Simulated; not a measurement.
# CuO2, r2SCAN with spin-orbit coupling: a self-consistent calculation at fixed positions

Program: an electronic-structure code (development build), plane waves with its own PAW datasets. The cell is a known structure type with other elements put in, at an estimated volume. It was generated, and needn't be a real material.

## Input

Lengths are in Å, energies in eV and positions fractional. Keys for the starting density, mixing and convergence are left out.

```yaml
crystal:
  lattice:
    - [0.0, 2.334986, 2.334986]
    - [2.334986, 0.0, 2.334986]
    - [2.334986, 2.334986, 0.0]
  atoms:
    - { symbol: Cu, position: [0.0, 0.0, 0.0], spin: 1, spin_axis: [0.0, 0.70711, 0.70711] }
    - { symbol: O, position: [0.25, 0.25, 0.25] }
    - { symbol: O, position: [0.75, 0.75, 0.75] }
kpoints:
  mp_grid: { grid: [7, 7, 7], shift: [0.0, 0.0, 0.0] }
magnetization:
  noncollinear: true
  spin_orbit: true
scf:
  occupations: { method: fermi_dirac }
hamiltonian:
  pseudopotentials: { kind: paw_fr }
  xc: r2scan
basis:
  ecutwfc: 500
```

## Result

- Free energy: -7761.2346 eV per cell, -2587.0782 eV per atom (its zero depends on the PAW datasets)
- Energy extrapolated to zero smearing: -7761.2125 eV per cell
- Valence electrons: 31
- k-points at the start of the run: 64
- Spin: spinor wavefunctions
- Total spin moment of the cell: about (0.0, 1.9, 1.9) μB

Electrons near each atom are the smooth valence density's integral over a sphere (radii in Å: Cu 1.40, O 0.95). The spheres may overlap, only waves up to 11 Å⁻¹ are summed, and the values aren't ionic charges. The spin moments are the program's own, under a smooth weight round each atom that overlaps its neighbours', so an atom can show some of a neighbour's spin and they needn't add up to the total.

| Atom | Electrons | Spin moment (x, y, z), μB |
|---|---|---|
| Cu 1 | 19.23 | 0.00, 0.77, 0.77 |
| O 2 | 5.61 | 0.00, 0.71, 0.71 |
| O 3 | 5.61 | 0.00, 0.71, 0.71 |

Long-wave Fourier components of the smooth valence density, as its integral over the cell times exp(-iG·r), in electrons:

| h k l | d, Å | Re | Im |
|---|---|---|---|
| 0 1 0 | 2.696 | 13.7 | 0.00 |
| 1 0 0 | 2.696 | 13.7 | 0.00 |
| 1 1 1 | 2.696 | 13.7 | 0.00 |
| 0 0 1 | 2.696 | 13.7 | 0.00 |
| 0 1 1 | 2.335 | 5.45 | 0.00 |
| 1 0 1 | 2.335 | 5.45 | 0.00 |
| 1 1 0 | 2.335 | 5.45 | 0.00 |
| 1 -1 0 | 1.651 | 13.9 | 0.00 |
| 0 1 -1 | 1.651 | 13.9 | 0.00 |
| 1 0 -1 | 1.651 | 13.9 | 0.00 |
| 1 2 1 | 1.651 | 13.9 | 0.00 |
| 2 1 1 | 1.651 | 13.9 | 0.00 |
| 1 1 2 | 1.651 | 13.9 | 0.00 |
| 0 2 1 | 1.408 | 7.92 | 0.00 |

This state isn't known to be the ground state.
